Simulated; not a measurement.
# Hg2Pd2, r2SCANh: a self-consistent calculation at fixed positions

Program: an electronic-structure code (development build), plane waves with its own PAW datasets. The cell is strained, with displaced atoms. It was generated, and needn't be a real material.

## Input

Lengths are in Å, energies in eV and positions fractional. Keys for the starting density, mixing and convergence are left out.

```yaml
crystal:
  lattice:
    - [4.23579, -0.04562, -0.164024]
    - [-0.04562, 4.430579, -0.137201]
    - [-0.142332, -0.119057, 3.818652]
  atoms:
    - { symbol: Hg, position: [0.03578, 0.95283, 0.04693] }
    - { symbol: Pd, position: [0.871199, 0.499789, 0.459263] }
    - { symbol: Pd, position: [0.498718, 0.031253, 0.408371] }
    - { symbol: Hg, position: [0.553495, 0.535703, 0.015875] }
kpoints:
  mp_grid: { grid: [3, 3, 3], shift: [0, 0, 0] }
magnetization:
  spin_polarized: false
scf:
  occupations: { method: gaussian, width: 0.1187 }
hamiltonian:
  pseudopotentials: { kind: paw }
  xc: r2scanh
basis:
  ecutwfc: 500
```

## Result

The hybrid ran on the mesh above. Its free energy and density were then corrected to a 4×4×5 mesh, by adding the change that an r2SCAN run showed between the two meshes.

- Free energy: -41620.4699 eV per cell, -10405.1175 eV per atom (its zero depends on the PAW datasets)
- Valence electrons: 76
- k-points at the start of the run: 14
- Spin: not polarised

Electrons near each atom are the smooth valence density's integral over a sphere (radii in Å: Hg 1.40, Pd 1.40). The spheres may overlap, only waves up to 11 Å⁻¹ are summed, and the values aren't ionic charges.

| Atom | Electrons |
|---|---|
| Hg 1 | 18.86 |
| Pd 2 | 17.94 |
| Pd 3 | 17.58 |
| Hg 4 | 19.24 |

Long-wave Fourier components of the smooth valence density, as its integral over the cell times exp(-iG·r), in electrons:

| h k l | d, Å | Re | Im |
|---|---|---|---|
| 0 1 0 | 4.423 | -0.57 | 5.28 |
| 1 0 0 | 4.226 | -4.01 | 11.9 |
| 0 0 1 | 3.805 | 4.05 | -16.7 |
| 1 -1 0 | 3.094 | 3.87 | -19.0 |
| 1 1 0 | 3.019 | 3.53 | -12.2 |
| 0 1 -1 | 2.979 | 0.95 | 13.7 |
| 1 0 -1 | 2.942 | 0.22 | -8.53 |
| 0 1 1 | 2.798 | 1.06 | 2.45 |
| 1 0 1 | 2.725 | 3.34 | -4.35 |
| 1 1 -1 | 2.486 | 34.5 | -2.52 |
| 1 -1 -1 | 2.414 | 36.8 | -0.86 |
| 1 -1 1 | 2.386 | 27.7 | 5.54 |
| 1 1 1 | 2.259 | 28.7 | 3.35 |
| 0 2 0 | 2.212 | 32.1 | -2.13 |

This state isn't known to be the ground state.
